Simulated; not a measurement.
# TmS2Rh, a composed functional: a self-consistent calculation at fixed positions

Program: an electronic-structure code (development build), plane waves with its own PAW datasets. The cell is disordered. It was generated, and needn't be a real material.

## Input

Lengths are in Å, energies in eV and positions fractional. Keys for the starting density, mixing and convergence are left out.

```yaml
crystal:
  lattice:
    - [4.749659, 0.162455, -0.072754]
    - [-0.481569, 3.800221, 1.429701]
    - [-0.727341, -0.407095, 4.784486]
  atoms:
    - { symbol: Tm, position: [0.828986, 0.638346, 0.667474] }
    - { symbol: S, position: [0.94947, 0.009623, 0.101656] }
    - { symbol: S, position: [0.449595, 0.105962, 0.989016] }
    - { symbol: Rh, position: [0.269709, 0.487988, 0.269101] }
kpoints:
  mp_grid: { grid: [4, 5, 4], shift: [0.0, 0.5, 0.5] }
magnetization:
  spin_polarized: false
scf:
  occupations: { method: fermi_dirac }
  lower_state_search: "off"
hamiltonian:
  pseudopotentials: { kind: paw }
  xc: { exchange: { rpw86: 0.69, rpbe: 0.31 }, correlation: lda }
basis:
  ecutwfc: 420
```

## Result

- Free energy: -21389.8671 eV per cell, -5347.4668 eV per atom (its zero depends on the PAW datasets)
- Energy extrapolated to zero smearing: -21389.6536 eV per cell
- Valence electrons: 52
- k-points at the start of the run: 40
- Spin: not polarised

Electrons near each atom are the smooth valence density's integral over a sphere (radii in Å: Tm 1.40, S 1.32, Rh 1.40). The spheres may overlap, only waves up to 11 Å⁻¹ are summed, and the values aren't ionic charges.

| Atom | Electrons |
|---|---|
| Tm 1 | 20.83 |
| S 2 | 5.44 |
| S 3 | 5.32 |
| Rh 4 | 16.09 |

Long-wave Fourier components of the smooth valence density, as its integral over the cell times exp(-iG·r), in electrons:

| h k l | d, Å | Re | Im |
|---|---|---|---|
| 1 0 0 | 4.681 | 7.36 | 2.94 |
| 0 0 1 | 4.605 | -3.41 | 0.49 |
| 0 1 0 | 3.916 | -17.9 | 10.2 |
| 1 0 -1 | 3.557 | 19.9 | -12.7 |
| 0 1 1 | 3.492 | -0.04 | -7.94 |
| 1 -1 0 | 3.074 | 9.08 | -5.43 |
| 1 0 1 | 3.063 | -26.4 | 0.43 |
| 1 -1 -1 | 3.031 | -26.9 | 3.35 |
| 1 1 0 | 2.938 | -14.7 | 9.01 |
| 0 1 -1 | 2.647 | 19.5 | -7.08 |
| 1 1 1 | 2.613 | 19.0 | -12.7 |
| 1 1 -1 | 2.359 | -4.70 | 14.1 |
| 2 0 0 | 2.340 | -12.8 | 15.3 |
| 0 0 2 | 2.302 | -12.9 | -10.5 |

This state isn't known to be the ground state.
